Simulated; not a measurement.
# Co2Cr6, LDA: a self-consistent calculation at fixed positions

Program: an electronic-structure code (development build), plane waves with its own PAW datasets. The cell is a known structure type with other elements put in, at an estimated volume. It was generated, and needn't be a real material.

## Input

Lengths are in Å, energies in eV and positions fractional. Keys for the starting density, mixing and convergence are left out.

```yaml
crystal:
  lattice:
    - [2.4822878, 4.29944476, 0.0]
    - [-2.4822878, 4.29944476, 0.0]
    - [0.0, 0.0, 3.9848359]
  atoms:
    - { symbol: Co, position: [0.3333, 0.3334, 0.25] }
    - { symbol: Co, position: [0.6666, 0.6667, 0.75] }
    - { symbol: Cr, position: [0.833, 0.833, 0.25] }
    - { symbol: Cr, position: [0.167, 0.666, 0.75] }
    - { symbol: Cr, position: [0.334, 0.833, 0.25] }
    - { symbol: Cr, position: [0.167, 0.167, 0.75] }
    - { symbol: Cr, position: [0.833, 0.334, 0.25] }
    - { symbol: Cr, position: [0.666, 0.167, 0.75] }
kpoints:
  mp_grid: { grid: [4, 4, 5], shift: [0.0, 0.0, 0.5] }
magnetization:
  spin_polarized: false
scf:
  occupations: { method: methfessel_paxton, width: 0.1017 }
  lower_state_search: "off"
hamiltonian:
  pseudopotentials: { kind: paw }
  xc: lda
basis:
  ecutwfc: 420
```

## Result

- Free energy: -30062.1935 eV per cell, -3757.7742 eV per atom (its zero depends on the PAW datasets)
- Energy extrapolated to zero smearing: -30062.1907 eV per cell
- Valence electrons: 118
- k-points at the start of the run: 21
- Spin: not polarised

Electrons near each atom are the smooth valence density's integral over a sphere (radii in Å: Co 1.39, Cr 1.40). The spheres may overlap, only waves up to 11 Å⁻¹ are summed, and the values aren't ionic charges.

| Atom | Electrons |
|---|---|
| Co 1 | 17.44 |
| Co 2 | 17.44 |
| Cr 3 | 14.22 |
| Cr 4 | 14.22 |
| Cr 5 | 14.22 |
| Cr 6 | 14.22 |
| Cr 7 | 14.22 |
| Cr 8 | 14.22 |

Long-wave Fourier components of the smooth valence density, as its integral over the cell times exp(-iG·r), in electrons:

| h k l | d, Å | Re | Im |
|---|---|---|---|
| 0 1 0 | 4.299 | -3.33 | 0.00 |
| 1 0 0 | 4.299 | -3.33 | 0.00 |
| 1 1 0 | 4.299 | -3.32 | 0.00 |
| 0 1 1 | 2.923 | -5.47 | 0.01 |
| 0 1 -1 | 2.923 | 5.47 | -0.01 |
| 1 0 1 | 2.923 | -5.47 | -0.01 |
| 1 0 -1 | 2.923 | 5.47 | 0.01 |
| 1 1 1 | 2.923 | 5.48 | 0.00 |
| 1 1 -1 | 2.923 | -5.48 | 0.00 |
| 1 -1 0 | 2.482 | 6.28 | 0.01 |
| 1 2 0 | 2.482 | 6.28 | -0.01 |
| 2 1 0 | 2.482 | 6.28 | 0.01 |
| 0 2 0 | 2.150 | -31.4 | 0.01 |
| 2 0 0 | 2.150 | -31.4 | -0.01 |

This state isn't known to be the ground state.
